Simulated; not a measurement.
# Fe2Al4O8Ga, a composed functional: a self-consistent calculation at fixed positions

Program: an electronic-structure code (development build), plane waves with its own PAW datasets. The cell is a crystal's, with a point defect. It was generated, and needn't be a real material.

## Input

Lengths are in Å, energies in eV and positions fractional. Keys for the starting density, mixing and convergence are left out.

```yaml
crystal:
  lattice:
    - [0.024549, 4.221106, 4.286504]
    - [4.24333, 0.08532, 4.225733]
    - [4.20644, 4.123445, 0.12221]
  atoms:
    - { symbol: Fe, position: [0.14718, 0.118471, 0.114989] }
    - { symbol: Fe, position: [0.892343, 0.855951, 0.866859] }
    - { symbol: Al, position: [0.483371, 0.520497, 0.503284] }
    - { symbol: Al, position: [0.037154, 0.49216, 0.492239] }
    - { symbol: Al, position: [0.506476, 0.496695, 0.000279] }
    - { symbol: Al, position: [0.51355, 0.985838, 0.506599] }
    - { symbol: O, position: [0.261481, 0.291009, 0.263271] }
    - { symbol: O, position: [0.276373, 0.735981, 0.733536] }
    - { symbol: O, position: [0.276224, 0.251993, 0.728316] }
    - { symbol: O, position: [0.74107, 0.295173, 0.745308] }
    - { symbol: O, position: [0.697869, 0.257489, 0.278365] }
    - { symbol: O, position: [0.734008, 0.721019, 0.759502] }
    - { symbol: O, position: [0.269987, 0.711489, 0.250781] }
    - { symbol: O, position: [0.732953, 0.745255, 0.293401] }
    - { symbol: Ga, position: [0.04072, 0.124787, 0.830528] }
kpoints:
  mp_grid: { grid: [4, 4, 4], shift: [0.5, 0.0, 0.0] }
magnetization:
  spin_polarized: false
scf:
  occupations: { method: cold, width: 0.2453 }
  lower_state_search: "off"
hamiltonian:
  pseudopotentials: { kind: paw }
  xc: { exchange: r2scan, correlation: pbe }
basis:
  ecutwfc: 500
```

## Result

- Free energy: -19472.1629 eV per cell, -1298.1442 eV per atom (its zero depends on the PAW datasets)
- Energy extrapolated to zero smearing: -19472.1482 eV per cell
- Valence electrons: 105
- k-points at the start of the run: 32
- Spin: not polarised

Electrons near each atom are the smooth valence density's integral over a sphere (radii in Å: Fe 1.40, Al 1.40, O 0.95, Ga 1.40). The spheres may overlap, only waves up to 11 Å⁻¹ are summed, and the values aren't ionic charges.

| Atom | Electrons |
|---|---|
| Fe 1 | 16.39 |
| Fe 2 | 16.33 |
| Al 3 | 3.07 |
| Al 4 | 3.66 |
| Al 5 | 3.54 |
| Al 6 | 3.23 |
| O 7 | 5.88 |
| O 8 | 5.88 |
| O 9 | 6.07 |
| O 10 | 5.93 |
| O 11 | 5.82 |
| O 12 | 5.84 |
| O 13 | 5.88 |
| O 14 | 5.81 |
| Ga 15 | 14.79 |

Long-wave Fourier components of the smooth valence density, as its integral over the cell times exp(-iG·r), in electrons:

| h k l | d, Å | Re | Im |
|---|---|---|---|
| 1 1 1 | 4.914 | -0.43 | -0.62 |
| 1 0 0 | 4.877 | 20.9 | -5.51 |
| 0 1 0 | 4.781 | 17.5 | -5.79 |
| 0 0 1 | 4.725 | 18.2 | 10.6 |
| 0 1 1 | 4.212 | 9.26 | 3.29 |
| 1 1 0 | 4.192 | 4.21 | -7.94 |
| 1 0 1 | 4.127 | 7.08 | 8.05 |
| 2 1 1 | 3.007 | -14.9 | 2.80 |
| 1 2 1 | 2.993 | -18.2 | -9.98 |
| 1 -1 0 | 2.953 | 31.1 | -0.04 |
| 1 0 -1 | 2.950 | 26.1 | -13.7 |
| 1 1 2 | 2.943 | -19.4 | 3.55 |
| 0 1 -1 | 2.878 | 20.6 | -7.73 |
| 2 2 1 | 2.566 | -8.58 | -6.05 |

This state isn't known to be the ground state.
